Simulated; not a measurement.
# Se8Co2Rb4, r2SCAN: a self-consistent calculation at fixed positions

Program: an electronic-structure code (development build), plane waves with its own PAW datasets. The cell is a slab in vacuum. It was generated, and needn't be a real material.

## Input

Lengths are in Å, energies in eV and positions fractional. Keys for the starting density, mixing and convergence are left out.

```yaml
crystal:
  lattice:
    - [7.10782, 0.0, 0.0]
    - [0.104555, 6.848227, 0.0]
    - [0.0, 0.0, 16.965375]
  atoms:
    - { symbol: Se, position: [0.236408, 0.892282, 0.267288] }
    - { symbol: Se, position: [0.710713, 0.589321, 0.334002] }
    - { symbol: Co, position: [0.284749, 0.931098, 0.420395] }
    - { symbol: Co, position: [0.761676, 0.526778, 0.184278] }
    - { symbol: Rb, position: [0.267405, 0.42827, 0.313608] }
    - { symbol: Rb, position: [0.760041, 0.0497, 0.297539] }
    - { symbol: Se, position: [0.262676, 0.656164, 0.45937] }
    - { symbol: Se, position: [0.713934, 0.796778, 0.110926] }
    - { symbol: Rb, position: [0.302927, 0.706052, 0.106099] }
    - { symbol: Rb, position: [0.766131, 0.184164, 0.015452] }
    - { symbol: Se, position: [0.01253, 0.099894, 0.453858] }
    - { symbol: Se, position: [0.480126, 0.342795, 0.163088] }
    - { symbol: Se, position: [0.027221, 0.350702, 0.156081] }
    - { symbol: Se, position: [0.50416, 0.091219, 0.43175] }
kpoints:
  mp_grid: { grid: [3, 3, 1], shift: [0.5, 0.5, 0.0] }
magnetization:
  spin_polarized: false
scf:
  occupations: { method: fermi_dirac, width: 0.0107 }
  lower_state_search: "off"
hamiltonian:
  pseudopotentials: { kind: paw }
  xc: r2scan
basis:
  ecutwfc: 500
```

## Result

- Free energy: -67201.6379 eV per cell, -4800.1170 eV per atom (its zero depends on the PAW datasets)
- Energy extrapolated to zero smearing: -67201.6327 eV per cell
- Valence electrons: 198
- k-points at the start of the run: 5
- Spin: not polarised

Electrons near each atom are the smooth valence density's integral over a sphere (radii in Å: Se 1.40, Co 1.39, Rb 1.40). The spheres may overlap, only waves up to 11 Å⁻¹ are summed, and the values aren't ionic charges.

| Atom | Electrons |
|---|---|
| Se 1 | 14.81 |
| Se 2 | 14.74 |
| Co 3 | 17.62 |
| Co 4 | 16.58 |
| Rb 5 | 7.54 |
| Rb 6 | 7.51 |
| Se 7 | 15.17 |
| Se 8 | 15.03 |
| Rb 9 | 7.55 |
| Rb 10 | 7.47 |
| Se 11 | 14.83 |
| Se 12 | 14.96 |
| Se 13 | 14.97 |
| Se 14 | 15.36 |

Long-wave Fourier components of the smooth valence density, as its integral over the cell times exp(-iG·r), in electrons:

| h k l | d, Å | Re | Im |
|---|---|---|---|
| 0 0 1 | 16.965 | -24.0 | -127 |
| 0 0 2 | 8.483 | -1.49 | 3.35 |
| 1 0 0 | 7.107 | -11.3 | -5.05 |
| 0 1 0 | 6.848 | 2.61 | 6.86 |
| 1 0 1 | 6.555 | 5.62 | 49.1 |
| 1 0 -1 | 6.555 | -0.78 | 31.4 |
| 0 1 1 | 6.350 | -26.2 | 4.69 |
| 0 1 -1 | 6.350 | -38.3 | -19.2 |
| 0 0 3 | 5.655 | -39.8 | -49.0 |
| 1 0 2 | 5.448 | 28.5 | -21.1 |
| 1 0 -2 | 5.448 | -27.5 | -10.5 |
| 0 1 2 | 5.329 | 24.9 | 36.1 |
| 0 1 -2 | 5.329 | 38.3 | -37.8 |
| 1 1 0 | 4.969 | 11.0 | -29.1 |

This state isn't known to be the ground state.
